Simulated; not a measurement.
# Mn3ZnN, r2SCAN +U: a self-consistent calculation at fixed positions

Program: an electronic-structure code (development build), plane waves with its own PAW datasets. The cell is strained, with displaced atoms. It was generated, and needn't be a real material.

## Input

Lengths are in Å, energies in eV and positions fractional. Keys for the starting density, mixing and convergence are left out.

```yaml
crystal:
  lattice:
    - [3.737672, -0.058627, 0.049035]
    - [-0.058627, 3.836855, 0.079661]
    - [0.049035, 0.079661, 3.848297]
  atoms:
    - { symbol: Mn, position: [0.043648, 0.441156, 0.513174], spin: 4.5 }
    - { symbol: Mn, position: [0.51801, 0.086407, 0.507994], spin: -4.5 }
    - { symbol: Mn, position: [0.52358, 0.49129, 0.978358], spin: 4.5 }
    - { symbol: Zn, position: [0.996692, 0.978543, 0.977113] }
    - { symbol: "N", position: [0.550275, 0.516435, 0.54859] }
kpoints:
  mp_grid: { grid: [5, 5, 5], shift: [0.5, 0.0, 0.0] }
magnetization:
  spin_polarized: true
  magnetic_field: -35.03
scf:
  occupations: { method: fermi_dirac, width: 0.0226 }
hamiltonian:
  pseudopotentials: { kind: paw }
  xc: r2scan
  hubbard:
    projectors: all-electron-ortho-atomic
    sites: [{ species: Mn, l: d, u_eff: 1.49 }]
basis:
  ecutwfc: 500
```

## Result

- Free energy: -15418.4191 eV per cell, -3083.6838 eV per atom (its zero depends on the PAW datasets)
- Energy extrapolated to zero smearing: -15418.4178 eV per cell
- Valence electrons: 62
- k-points at the start of the run: 63
- Spin: collinear
- Total spin moment of the cell: about -3.5 μB

Electrons near each atom are the smooth valence density's integral over a sphere (radii in Å: Mn 1.40, Zn 1.40, N 1.02). The spheres may overlap, only waves up to 11 Å⁻¹ are summed, and the values aren't ionic charges. The spin moments are the program's own, from other spheres that don't overlap.

| Atom | Electrons | Spin moment, μB |
|---|---|---|
| Mn 1 | 15.33 | -3.01 |
| Mn 2 | 15.69 | 2.47 |
| Mn 3 | 15.54 | -2.62 |
| Zn 4 | 11.69 | 0.05 |
| N 5 | 5.67 | 0.04 |

Long-wave Fourier components of the smooth valence density, as its integral over the cell times exp(-iG·r), in electrons:

| h k l | d, Å | Re | Im |
|---|---|---|---|
| 0 0 1 | 3.845 | -6.13 | 5.77 |
| 0 1 0 | 3.833 | -7.08 | -9.42 |
| 1 0 0 | 3.735 | -6.13 | 1.28 |
| 0 1 1 | 2.773 | 2.28 | 7.42 |
| 1 -1 0 | 2.719 | 3.91 | -1.79 |
| 1 0 1 | 2.716 | 1.13 | 1.40 |
| 0 1 -1 | 2.659 | 1.44 | 10.2 |
| 1 0 -1 | 2.644 | 1.79 | 2.94 |
| 1 1 0 | 2.634 | 2.94 | 4.02 |
| 1 -1 -1 | 2.231 | 26.4 | -5.37 |
| 1 1 1 | 2.223 | 27.6 | -1.20 |
| 1 -1 1 | 2.209 | 26.7 | -1.47 |
| 1 1 -1 | 2.126 | 26.4 | -4.63 |
| 0 0 2 | 1.922 | 28.9 | 0.62 |

This state isn't known to be the ground state.
